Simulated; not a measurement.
# CuAgF3, a composed functional: a self-consistent calculation at fixed positions

Program: an electronic-structure code (development build), plane waves with its own PAW datasets. The cell is a known structure type with other elements put in, at an estimated volume. It was generated, and needn't be a real material.

## Input

Lengths are in Å, energies in eV and positions fractional. Keys for the starting density, mixing and convergence are left out.

```yaml
crystal:
  lattice:
    - [3.916214, 0.0, 0.0]
    - [0.0, 3.916214, 0.0]
    - [0.0, 0.0, 3.916214]
  atoms:
    - { symbol: Cu, position: [0.5, 0.5, 0.5], spin: 1.0 }
    - { symbol: Ag, position: [0.0, 0.0, 0.0] }
    - { symbol: F, position: [0.5, 0.5, 0.0] }
    - { symbol: F, position: [0.0, 0.5, 0.5] }
    - { symbol: F, position: [0.5, 0.0, 0.5] }
kpoints:
  mp_grid: { grid: [5, 5, 5], shift: [0, 0, 0] }
magnetization:
  spin_polarized: true
scf:
  occupations: { method: fermi_dirac }
hamiltonian:
  pseudopotentials: { kind: paw }
  xc: { preset: r2scan0, exx: 0.354 }
basis:
  ecutwfc: 500
```

## Result

- Free energy: -16658.8565 eV per cell, -3331.7713 eV per atom (its zero depends on the PAW datasets)
- Energy extrapolated to zero smearing: -16658.8565 eV per cell
- Valence electrons: 59
- k-points at the start of the run: 10
- Spin: collinear
- Total spin moment of the cell: about 1.0 μB

Electrons near each atom are the smooth valence density's integral over a sphere (radii in Å: Cu 1.40, Ag 1.40, F 0.96). The spheres may overlap, only waves up to 11 Å⁻¹ are summed, and the values aren't ionic charges. The spin moments are the program's own, from other spheres that don't overlap.

| Atom | Electrons | Spin moment, μB |
|---|---|---|
| Cu 1 | 19.03 | 0.90 |
| Ag 2 | 17.69 | 0.00 |
| F 3 | 6.80 | 0.01 |
| F 4 | 6.80 | 0.01 |
| F 5 | 6.80 | 0.06 |

Long-wave Fourier components of the smooth valence density, as its integral over the cell times exp(-iG·r), in electrons:

| h k l | d, Å | Re | Im |
|---|---|---|---|
| 0 0 1 | 3.916 | -7.17 | 0.00 |
| 0 1 0 | 3.916 | -7.26 | 0.00 |
| 1 0 0 | 3.916 | -7.17 | 0.00 |
| 0 1 1 | 2.769 | 20.6 | 0.00 |
| 0 1 -1 | 2.769 | 20.6 | 0.00 |
| 1 0 1 | 2.769 | 20.5 | 0.00 |
| 1 0 -1 | 2.769 | 20.5 | 0.00 |
| 1 1 0 | 2.769 | 20.6 | 0.00 |
| 1 -1 0 | 2.769 | 20.6 | 0.00 |
| 1 1 1 | 2.261 | 11.2 | 0.00 |
| 1 1 -1 | 2.261 | 11.2 | 0.00 |
| 1 -1 1 | 2.261 | 11.2 | 0.00 |
| 1 -1 -1 | 2.261 | 11.2 | 0.00 |
| 0 0 2 | 1.958 | 31.3 | 0.00 |

This state isn't known to be the ground state.
